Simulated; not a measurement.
# O8Hg2S2, PBE: a self-consistent calculation at fixed positions

Program: an electronic-structure code (development build), plane waves with its own PAW datasets. The cell is disordered. It was generated, and needn't be a real material.

## Input

Lengths are in Å, energies in eV and positions fractional. Keys for the starting density, mixing and convergence are left out.

```yaml
crystal:
  lattice:
    - [4.283794, -0.053258, 0.479663]
    - [0.49393, 5.953408, -0.539913]
    - [-0.398934, 1.146766, 5.871514]
  atoms:
    - { symbol: O, position: [0.531853, 0.646818, 0.308019] }
    - { symbol: O, position: [0.84551, 0.420651, 0.176907] }
    - { symbol: O, position: [0.335594, 0.475923, 0.587694] }
    - { symbol: O, position: [0.003716, 0.864238, 0.585614] }
    - { symbol: O, position: [0.720038, 0.650237, 0.764608] }
    - { symbol: O, position: [0.059037, 0.640301, 0.351831] }
    - { symbol: O, position: [0.898743, 0.748433, 0.044655] }
    - { symbol: O, position: [0.697671, 0.996324, 0.220903] }
    - { symbol: Hg, position: [0.359785, 0.960717, 0.884128] }
    - { symbol: Hg, position: [0.846804, 0.260619, 0.670482] }
    - { symbol: S, position: [0.184683, 0.118343, 0.297241] }
    - { symbol: S, position: [0.316565, 0.478769, 0.977541] }
kpoints:
  mp_grid: { grid: [4, 3, 3], shift: [0.0, 0.5, 0.0] }
magnetization:
  spin_polarized: false
scf:
  occupations: { method: fermi_dirac }
  lower_state_search: "off"
hamiltonian:
  pseudopotentials: { kind: paw }
  xc: pbe
basis:
  ecutwfc: 420
```

## Result

- Free energy: -33935.1354 eV per cell, -2827.9279 eV per atom (its zero depends on the PAW datasets)
- Energy extrapolated to zero smearing: -33934.9931 eV per cell
- Valence electrons: 100
- k-points at the start of the run: 19
- Spin: not polarised

Electrons near each atom are the smooth valence density's integral over a sphere (radii in Å: O 0.95, Hg 1.40, S 1.32). The spheres may overlap, only waves up to 11 Å⁻¹ are summed, and the values aren't ionic charges.

| Atom | Electrons |
|---|---|
| O 1 | 5.16 |
| O 2 | 5.24 |
| O 3 | 5.26 |
| O 4 | 5.25 |
| O 5 | 5.27 |
| O 6 | 5.16 |
| O 7 | 5.23 |
| O 8 | 5.25 |
| Hg 9 | 18.38 |
| Hg 10 | 18.37 |
| S 11 | 4.83 |
| S 12 | 4.80 |

Long-wave Fourier components of the smooth valence density, as the integral over the cell of the density times exp(-iG·r), in electrons:

| h k l | d, Å | Re | Im |
|---|---|---|---|
| 0 0 1 | 5.964 | 2.45 | 12.8 |
| 0 1 0 | 5.961 | 3.32 | 2.47 |
| 0 1 1 | 4.430 | 19.6 | 14.8 |
| 1 0 0 | 4.301 | 5.49 | 5.54 |
| 0 1 -1 | 4.031 | 1.10 | 1.64 |
| 1 1 0 | 3.584 | 2.20 | -13.4 |
| 1 0 1 | 3.548 | -10.1 | -6.80 |
| 1 0 -1 | 3.432 | -10.9 | -4.49 |
| 1 -1 0 | 3.399 | -11.7 | -2.25 |
| 1 1 1 | 3.195 | -2.82 | 0.39 |
| 1 -1 -1 | 2.986 | -6.74 | -2.46 |
| 0 0 2 | 2.982 | -12.5 | -3.30 |
| 0 2 0 | 2.981 | 3.64 | 2.71 |
| 1 1 -1 | 2.962 | -26.3 | -14.0 |

This state isn't known to be the ground state.
